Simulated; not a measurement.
# Sb8Au8Ba8, a composed functional: a self-consistent calculation at fixed positions

Program: an electronic-structure code (development build), plane waves with its own PAW datasets. The cell is disordered. It was generated, and needn't be a real material.

## Input

Lengths are in Å, energies in eV and positions fractional. Keys for the starting density, mixing and convergence are left out.

```yaml
crystal:
  lattice:
    - [7.210004, -0.14405, -0.955261]
    - [-0.831694, 10.184117, -0.409941]
    - [1.083592, 0.074211, 10.494262]
  atoms:
    - { symbol: Sb, position: [0.422779, 0.621565, 0.130104] }
    - { symbol: Sb, position: [0.823672, 0.638163, 0.427172] }
    - { symbol: Sb, position: [0.264915, 0.080257, 0.839301] }
    - { symbol: Sb, position: [0.306782, 0.86976, 0.211238] }
    - { symbol: Sb, position: [0.393863, 0.243152, 0.565745] }
    - { symbol: Sb, position: [0.093975, 0.490354, 0.992948] }
    - { symbol: Sb, position: [0.200707, 0.645567, 0.354537] }
    - { symbol: Sb, position: [0.233012, 0.776103, 0.93694] }
    - { symbol: Au, position: [0.114069, 0.376514, 0.407444] }
    - { symbol: Au, position: [0.486933, 0.475883, 0.376341] }
    - { symbol: Au, position: [0.576767, 0.267735, 0.80839] }
    - { symbol: Au, position: [0.431007, 0.357449, 0.037715] }
    - { symbol: Au, position: [0.642455, 0.000775, 0.764598] }
    - { symbol: Au, position: [0.68275, 0.450136, 0.608311] }
    - { symbol: Au, position: [0.517938, 0.977729, 0.012901] }
    - { symbol: Au, position: [0.627542, 0.858502, 0.371024] }
    - { symbol: Ba, position: [0.005222, 0.059544, 0.331576] }
    - { symbol: Ba, position: [0.838797, 0.781399, 0.092353] }
    - { symbol: Ba, position: [0.290109, 0.891854, 0.571954] }
    - { symbol: Ba, position: [0.959127, 0.217366, 0.656635] }
    - { symbol: Ba, position: [0.868634, 0.735804, 0.73386] }
    - { symbol: Ba, position: [0.900763, 0.181876, 0.007904] }
    - { symbol: Ba, position: [0.525254, 0.16862, 0.274656] }
    - { symbol: Ba, position: [0.279897, 0.532494, 0.709387] }
kpoints:
  mp_grid: { grid: [3, 2, 2], shift: [0.0, 0.5, 0.0] }
magnetization:
  spin_polarized: false
scf:
  occupations: { method: fermi_dirac }
  lower_state_search: "off"
hamiltonian:
  pseudopotentials: { kind: paw }
  xc: { exchange: rpw86, correlation: pbe }
basis:
  ecutwfc: 420
```

## Result

- Free energy: -206160.4460 eV per cell, -8590.0186 eV per atom (its zero depends on the PAW datasets)
- Energy extrapolated to zero smearing: -206160.2126 eV per cell
- Valence electrons: 352
- k-points at the start of the run: 6
- Spin: not polarised

Electrons near each atom are the smooth valence density's integral over a sphere (radii in Å: Sb 1.40, Au 1.40, Ba 1.40). The spheres may overlap, only waves up to 11 Å⁻¹ are summed, and the values aren't ionic charges.

| Atom | Electrons |
|---|---|
| Sb 1 | 13.13 |
| Sb 2 | 13.09 |
| Sb 3 | 13.13 |
| Sb 4 | 13.25 |
| Sb 5 | 13.15 |
| Sb 6 | 13.13 |
| Sb 7 | 13.19 |
| Sb 8 | 13.18 |
| Au 9 | 17.79 |
| Au 10 | 17.82 |
| Au 11 | 17.83 |
| Au 12 | 17.75 |
| Au 13 | 17.82 |
| Au 14 | 17.82 |
| Au 15 | 17.89 |
| Au 16 | 17.82 |
| Ba 17 | 7.42 |
| Ba 18 | 7.39 |
| Ba 19 | 7.41 |
| Ba 20 | 7.42 |
| Ba 21 | 7.40 |
| Ba 22 | 7.38 |
| Ba 23 | 7.40 |
| Ba 24 | 7.38 |

Long-wave Fourier components of the smooth valence density, as the integral over the cell of the density times exp(-iG·r), in electrons:

| h k l | d, Å | Re | Im |
|---|---|---|---|
| 0 0 1 | 10.536 | -2.76 | -6.01 |
| 0 1 0 | 10.170 | -13.9 | -5.38 |
| 0 1 -1 | 7.484 | -8.38 | -17.1 |
| 1 0 0 | 7.237 | -68.1 | -25.7 |
| 0 1 1 | 7.161 | 76.3 | 24.3 |
| 1 -1 0 | 6.185 | -17.4 | -2.48 |
| 1 0 -1 | 6.060 | 8.91 | -23.0 |
| 1 0 1 | 5.876 | -37.6 | -23.9 |
| 1 1 0 | 5.645 | -12.5 | 31.9 |
| 1 -1 -1 | 5.337 | -71.1 | 20.9 |
| 1 -1 1 | 5.331 | 3.26 | -7.68 |
| 0 0 2 | 5.268 | 17.0 | 35.6 |
| 0 2 0 | 5.085 | 13.3 | 27.3 |
| 1 1 -1 | 5.084 | 20.6 | 23.0 |

This state isn't known to be the ground state.
